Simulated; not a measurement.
# PdZr, r2SCAN with spin-orbit coupling: a self-consistent calculation at fixed positions

Program: an electronic-structure code (development build), plane waves with its own PAW datasets. The cell is a known structure type with other elements put in, at an estimated volume. It was generated, and needn't be a real material.

## Input

Lengths are in Å, energies in eV and positions fractional. Keys for the starting density, mixing and convergence are left out.

```yaml
crystal:
  lattice:
    - [3.303634, 0.0, 0.0]
    - [0.0, 3.303634, 0.0]
    - [0.0, 0.0, 3.303634]
  atoms:
    - { symbol: Pd, position: [0.0, 0.0, 0.0] }
    - { symbol: Zr, position: [0.5, 0.5, 0.5] }
kpoints:
  mp_grid: { grid: [5, 5, 5], shift: [0.5, 0.5, 0.5] }
magnetization:
  noncollinear: true
  spin_orbit: true
scf:
  occupations: { method: fermi_dirac, width: 0.018 }
hamiltonian:
  pseudopotentials: { kind: paw_fr }
  xc: r2scan
basis:
  ecutwfc: 500
```

## Result

- Free energy: -11169.6505 eV per cell, -5584.8252 eV per atom (its zero depends on the PAW datasets)
- Energy extrapolated to zero smearing: -11169.6476 eV per cell
- Valence electrons: 30
- k-points at the start of the run: 10
- Spin: spinor wavefunctions, with every site's spin moment under 0.01 μB

Electrons near each atom are the smooth valence density's integral over a sphere (radii in Å: Pd 1.40, Zr 1.40). The spheres may overlap, only waves up to 11 Å⁻¹ are summed, and the values aren't ionic charges.

| Atom | Electrons |
|---|---|
| Pd 1 | 17.50 |
| Zr 2 | 10.05 |

Long-wave Fourier components of the smooth valence density, as the integral over the cell of the density times exp(-iG·r), in electrons:

| h k l | d, Å | Re | Im |
|---|---|---|---|
| 0 0 1 | 3.304 | 5.99 | 0.00 |
| 0 1 0 | 3.304 | 5.99 | 0.00 |
| 1 0 0 | 3.304 | 5.99 | 0.00 |
| 0 1 1 | 2.336 | 13.2 | 0.00 |
| 0 1 -1 | 2.336 | 13.2 | 0.00 |
| 1 0 1 | 2.336 | 13.2 | 0.00 |
| 1 0 -1 | 2.336 | 13.2 | 0.00 |
| 1 1 0 | 2.336 | 13.2 | 0.00 |
| 1 -1 0 | 2.336 | 13.2 | 0.00 |
| 1 1 1 | 1.907 | 3.91 | 0.00 |
| 1 1 -1 | 1.907 | 3.91 | 0.00 |
| 1 -1 1 | 1.907 | 3.91 | 0.00 |
| 1 -1 -1 | 1.907 | 3.91 | 0.00 |
| 0 0 2 | 1.652 | 7.25 | 0.00 |

A later search on this cell and these settings reached a state 1.2 meV per atom lower, so the state above isn't the ground state.
